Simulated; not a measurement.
# Ni2Bi4S8K2, PBE: a self-consistent calculation at fixed positions

Program: an electronic-structure code (development build), plane waves with its own PAW datasets. The cell is a known structure type with other elements put in, then strained and with its atoms displaced. It was generated, and needn't be a real material.

## Input

Lengths are in Å, energies in eV and positions fractional. Keys for the starting density, mixing and convergence are left out.

```yaml
crystal:
  lattice:
    - [3.98059, 0.087045, 0.051797]
    - [1.841484, -6.887645, 0.112136]
    - [-0.183392, 0.1786, -14.636996]
  atoms:
    - { symbol: Ni, position: [0.170348, 0.7155, 0.511933] }
    - { symbol: Ni, position: [0.833215, 0.284515, 0.017736] }
    - { symbol: Bi, position: [0.401722, 0.229131, 0.823994] }
    - { symbol: Bi, position: [0.605698, 0.762255, 0.329959] }
    - { symbol: S, position: [0.275986, 0.488993, 0.374044] }
    - { symbol: S, position: [0.715169, 0.513202, 0.867821] }
    - { symbol: S, position: [0.257538, 0.463778, 0.627694] }
    - { symbol: S, position: [0.736456, 0.544264, 0.138167] }
    - { symbol: Bi, position: [0.643121, 0.697518, 0.702706] }
    - { symbol: Bi, position: [0.338081, 0.287051, 0.194204] }
    - { symbol: S, position: [0.014875, 0.976133, 0.77092] }
    - { symbol: S, position: [0.008437, 0.030074, 0.274352] }
    - { symbol: K, position: [0.100382, 0.797547, 0.000754] }
    - { symbol: K, position: [0.86674, 0.207881, 0.495842] }
    - { symbol: S, position: [0.426667, 0.153595, 0.003248] }
    - { symbol: S, position: [0.549905, 0.867596, 0.489374] }
kpoints:
  mp_grid: { grid: [5, 3, 2], shift: [0.5, 0.0, 0.0] }
magnetization:
  spin_polarized: false
scf:
  occupations: { method: fermi_dirac }
  lower_state_search: "off"
hamiltonian:
  pseudopotentials: { kind: paw }
  xc: pbe
basis:
  ecutwfc: 420
```

## Result

- Free energy: -71564.5662 eV per cell, -4472.7854 eV per atom (its zero depends on the PAW datasets)
- Energy extrapolated to zero smearing: -71564.4190 eV per cell
- Valence electrons: 162
- k-points at the start of the run: 16
- Spin: not polarised

Electrons near each atom are the smooth valence density's integral over a sphere (radii in Å: Ni 1.38, Bi 1.40, S 1.32, K 1.40). The spheres may overlap, only waves up to 11 Å⁻¹ are summed, and the values aren't ionic charges.

| Atom | Electrons |
|---|---|
| Ni 1 | 17.63 |
| Ni 2 | 17.72 |
| Bi 3 | 12.66 |
| Bi 4 | 12.72 |
| S 5 | 5.26 |
| S 6 | 5.25 |
| S 7 | 5.26 |
| S 8 | 5.24 |
| Bi 9 | 12.61 |
| Bi 10 | 12.60 |
| S 11 | 5.28 |
| S 12 | 5.25 |
| K 13 | 7.82 |
| K 14 | 7.84 |
| S 15 | 5.54 |
| S 16 | 5.56 |

Long-wave Fourier components of the smooth valence density, as its integral over the cell times exp(-iG·r), in electrons:

| h k l | d, Å | Re | Im |
|---|---|---|---|
| 0 0 1 | 14.630 | -0.38 | -1.03 |
| 0 0 2 | 7.315 | 12.2 | 3.33 |
| 0 1 0 | 6.925 | -11.2 | -0.66 |
| 0 1 -1 | 6.322 | 4.65 | -41.9 |
| 0 1 1 | 6.198 | -3.61 | -43.1 |
| 0 1 -2 | 5.094 | 1.86 | -9.73 |
| 0 1 2 | 4.966 | -3.60 | 9.40 |
| 0 0 3 | 4.877 | -1.85 | -6.01 |
| 0 1 -3 | 4.036 | -2.25 | 10.8 |
| 0 1 3 | 3.940 | 1.75 | 10.2 |
| 1 0 0 | 3.868 | -4.36 | -0.60 |
| 1 1 0 | 3.779 | 7.94 | -1.42 |
| 1 0 -1 | 3.756 | 2.91 | 16.0 |
| 1 0 1 | 3.722 | -0.52 | 13.0 |

This state isn't known to be the ground state.
